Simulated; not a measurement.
# Tl4O8C4, PBE: a self-consistent calculation at fixed positions

Program: an electronic-structure code (development build), plane waves with its own PAW datasets. The cell is strained, with displaced atoms. It was generated, and needn't be a real material.

## Input

Lengths are in Å, energies in eV and positions fractional. Keys for the starting density, mixing and convergence are left out.

```yaml
crystal:
  lattice:
    - [6.544512, 0.021624, 0.072556]
    - [0.019094, 5.850678, 0.0344]
    - [-0.984053, 0.035242, 6.527178]
  atoms:
    - { symbol: Tl, position: [0.189055, 0.057022, 0.327712] }
    - { symbol: Tl, position: [0.801466, 0.535536, 0.182929] }
    - { symbol: Tl, position: [0.809186, 0.937073, 0.66726] }
    - { symbol: Tl, position: [0.192743, 0.446406, 0.82388] }
    - { symbol: O, position: [0.249796, 0.935493, 0.927755] }
    - { symbol: O, position: [0.756562, 0.431506, 0.567746] }
    - { symbol: O, position: [0.764429, 0.071812, 0.062893] }
    - { symbol: O, position: [0.241706, 0.559222, 0.424171] }
    - { symbol: O, position: [0.509497, 0.733463, 0.860719] }
    - { symbol: O, position: [0.485534, 0.241438, 0.649209] }
    - { symbol: O, position: [0.488012, 0.263233, 0.14299] }
    - { symbol: O, position: [0.501689, 0.761547, 0.351434] }
    - { symbol: C, position: [0.432596, 0.904809, 0.945514] }
    - { symbol: C, position: [0.561768, 0.417699, 0.545033] }
    - { symbol: C, position: [0.57074, 0.100946, 0.048113] }
    - { symbol: C, position: [0.435874, 0.59608, 0.45179] }
kpoints:
  mp_grid: { grid: [3, 3, 3], shift: [0.5, 0.5, 0.0] }
magnetization:
  spin_polarized: false
scf:
  occupations: { method: fermi_dirac }
  lower_state_search: "off"
hamiltonian:
  pseudopotentials: { kind: paw }
  xc: pbe
basis:
  ecutwfc: 420
```

## Result

- Free energy: -51315.6874 eV per cell, -3207.2305 eV per atom (its zero depends on the PAW datasets)
- Energy extrapolated to zero smearing: -51315.6874 eV per cell
- Valence electrons: 116
- k-points at the start of the run: 14
- Spin: not polarised

Electrons near each atom are the smooth valence density's integral over a sphere (radii in Å: Tl 1.40, O 0.95, C 1.06). The spheres may overlap, only waves up to 11 Å⁻¹ are summed, and the values aren't ionic charges.

| Atom | Electrons |
|---|---|
| Tl 1 | 11.13 |
| Tl 2 | 11.16 |
| Tl 3 | 11.13 |
| Tl 4 | 11.14 |
| O 5 | 6.03 |
| O 6 | 5.91 |
| O 7 | 5.91 |
| O 8 | 5.89 |
| O 9 | 5.90 |
| O 10 | 5.78 |
| O 11 | 5.88 |
| O 12 | 5.91 |
| C 13 | 5.76 |
| C 14 | 5.38 |
| C 15 | 5.39 |
| C 16 | 5.66 |

Long-wave Fourier components of the smooth valence density, as its integral over the cell times exp(-iG·r), in electrons:

| h k l | d, Å | Re | Im |
|---|---|---|---|
| 0 0 1 | 6.537 | -0.68 | -0.33 |
| 1 0 0 | 6.482 | -18.4 | -0.38 |
| 0 1 0 | 5.850 | -1.32 | -1.19 |
| 1 0 -1 | 4.958 | -1.44 | -0.12 |
| 0 1 1 | 4.385 | 8.32 | -0.22 |
| 1 1 0 | 4.361 | -0.62 | -1.14 |
| 0 1 -1 | 4.334 | 10.7 | -1.66 |
| 1 -1 0 | 4.325 | 2.41 | 0.20 |
| 1 0 1 | 4.314 | -0.45 | -0.37 |
| 1 -1 -1 | 3.787 | 4.82 | -0.47 |
| 1 1 -1 | 3.778 | 8.81 | 1.19 |
| 1 1 1 | 3.494 | -26.4 | -1.68 |
| 1 -1 1 | 3.451 | -26.9 | 1.07 |
| 0 0 2 | 3.269 | -2.57 | 1.14 |

This state isn't known to be the ground state.
